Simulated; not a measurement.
# Co2O4, PBE0: a self-consistent calculation at fixed positions

Program: an electronic-structure code (development build), plane waves with its own PAW datasets. The cell is a known structure type with other elements put in, at an estimated volume. It was generated, and needn't be a real material.

## Input

Lengths are in Å, energies in eV and positions fractional. Keys for the starting density, mixing and convergence are left out.

```yaml
crystal:
  lattice:
    - [4.331128, 0.0, 0.0]
    - [0.0, 4.281122, 0.0]
    - [0.0, 0.0, 2.986273]
  atoms:
    - { symbol: Co, position: [0.0, 0.0, 0.0], spin: 3.0 }
    - { symbol: Co, position: [0.5, 0.5, 0.5], spin: 3.0 }
    - { symbol: O, position: [0.3101, 0.3005, 0.0] }
    - { symbol: O, position: [0.6899, 0.6995, 0.0] }
    - { symbol: O, position: [0.8101, 0.1995, 0.5] }
    - { symbol: O, position: [0.1899, 0.8005, 0.5] }
kpoints:
  mp_grid: { grid: [4, 4, 6], shift: [0, 0, 0] }
magnetization:
  spin_polarized: true
scf:
  occupations: { method: fermi_dirac }
hamiltonian:
  pseudopotentials: { kind: paw }
  xc: pbe0
basis:
  ecutwfc: 420
```

## Result

- Free energy: -12512.3432 eV per cell, -2085.3905 eV per atom (its zero depends on the PAW datasets)
- Energy extrapolated to zero smearing: -12512.3429 eV per cell
- Valence electrons: 58
- k-points at the start of the run: 36
- Spin: collinear
- Total spin moment of the cell: about 2.0 μB

Electrons near each atom are the smooth valence density's integral over a sphere (radii in Å: Co 1.39, O 0.95). The spheres may overlap, only waves up to 11 Å⁻¹ are summed, and the values aren't ionic charges. The spin moments are the program's own, from other spheres that don't overlap.

| Atom | Electrons | Spin moment, μB |
|---|---|---|
| Co 1 | 17.78 | 0.81 |
| Co 2 | 17.78 | 0.81 |
| O 3 | 5.66 | 0.07 |
| O 4 | 5.66 | 0.07 |
| O 5 | 5.66 | 0.07 |
| O 6 | 5.66 | 0.07 |

Long-wave Fourier components of the smooth valence density, as the integral over the cell of the density times exp(-iG·r), in electrons:

| h k l | d, Å | Re | Im |
|---|---|---|---|
| 1 1 0 | 3.045 | 26.7 | 0.00 |
| 1 -1 0 | 3.045 | 26.7 | 0.00 |
| 1 0 1 | 2.458 | 16.4 | 0.00 |
| 1 0 -1 | 2.458 | 16.4 | 0.00 |
| 0 1 1 | 2.449 | 17.2 | 0.00 |
| 0 1 -1 | 2.449 | 17.2 | 0.00 |
| 2 0 0 | 2.166 | 10.7 | 0.00 |
| 0 2 0 | 2.141 | 9.61 | 0.00 |
| 1 1 1 | 2.132 | -11.5 | 0.00 |
| 1 1 -1 | 2.132 | -11.5 | 0.00 |
| 1 -1 1 | 2.132 | 11.5 | 0.00 |
| 1 -1 -1 | 2.132 | 11.5 | 0.00 |
| 2 1 0 | 1.932 | 7.43 | 0.00 |
| 2 -1 0 | 1.932 | -7.43 | 0.00 |

This state isn't known to be the ground state. A hybrid can settle in a wrong state on a partly filled d or f shell, so these values are doubtful.
